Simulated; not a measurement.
# Cd2TbAl2, PBE: a self-consistent calculation at fixed positions

Program: an electronic-structure code (development build), plane waves with its own PAW datasets. The cell is a known structure type with other elements put in, then strained and with its atoms displaced. It was generated, and needn't be a real material.

## Input

Lengths are in Å, energies in eV and positions fractional. Keys for the starting density, mixing and convergence are left out.

```yaml
crystal:
  lattice:
    - [0.027253, 4.578302, 0.013449]
    - [4.491955, 0.027253, -0.027005]
    - [2.294734, 2.285282, -5.954001]
  atoms:
    - { symbol: Cd, position: [0.33327, 0.363864, 0.209779] }
    - { symbol: Cd, position: [0.57398, 0.595178, 0.75666] }
    - { symbol: Tb, position: [0.0486, 0.075013, 0.00857] }
    - { symbol: Al, position: [0.727457, 0.273502, 0.511157] }
    - { symbol: Al, position: [0.301352, 0.733234, 0.534019] }
kpoints:
  mp_grid: { grid: [4, 4, 3], shift: [0.0, 0.5, 0.0] }
magnetization:
  spin_polarized: false
scf:
  occupations: { method: fermi_dirac }
  lower_state_search: "off"
hamiltonian:
  pseudopotentials: { kind: paw }
  xc: pbe
basis:
  ecutwfc: 420
```

## Result

- Free energy: -27521.6513 eV per cell, -5504.3303 eV per atom (its zero depends on the PAW datasets)
- Energy extrapolated to zero smearing: -27521.1998 eV per cell
- Valence electrons: 65
- k-points at the start of the run: 24
- Spin: not polarised

Electrons near each atom are the smooth valence density's integral over a sphere (radii in Å: Cd 1.40, Tb 1.40, Al 1.40). The spheres may overlap, only waves up to 11 Å⁻¹ are summed, and the values aren't ionic charges.

| Atom | Electrons |
|---|---|
| Cd 1 | 18.89 |
| Cd 2 | 19.14 |
| Tb 3 | 16.82 |
| Al 4 | 1.97 |
| Al 5 | 2.17 |

Long-wave Fourier components of the smooth valence density, as its integral over the cell times exp(-iG·r), in electrons:

| h k l | d, Å | Re | Im |
|---|---|---|---|
| 0 0 1 | 5.947 | 17.5 | 0.23 |
| 1 0 0 | 4.281 | -9.49 | -11.1 |
| 1 0 1 | 4.264 | -9.19 | -15.1 |
| 0 1 1 | 4.219 | -11.6 | -13.0 |
| 0 1 0 | 4.185 | -11.5 | -9.60 |
| 1 1 1 | 3.226 | 31.2 | 5.44 |
| 1 -1 0 | 3.187 | 38.4 | 6.65 |
| 1 0 -1 | 3.006 | 26.6 | -0.05 |
| 0 1 2 | 2.990 | 22.9 | -1.66 |
| 1 0 2 | 2.988 | 21.9 | 1.95 |
| 0 0 2 | 2.973 | -12.7 | -6.88 |
| 0 1 -1 | 2.955 | 25.2 | -4.33 |
| 1 1 2 | 2.841 | 11.9 | -5.78 |
| 1 1 0 | 2.830 | 10.6 | -6.95 |

This state isn't known to be the ground state.
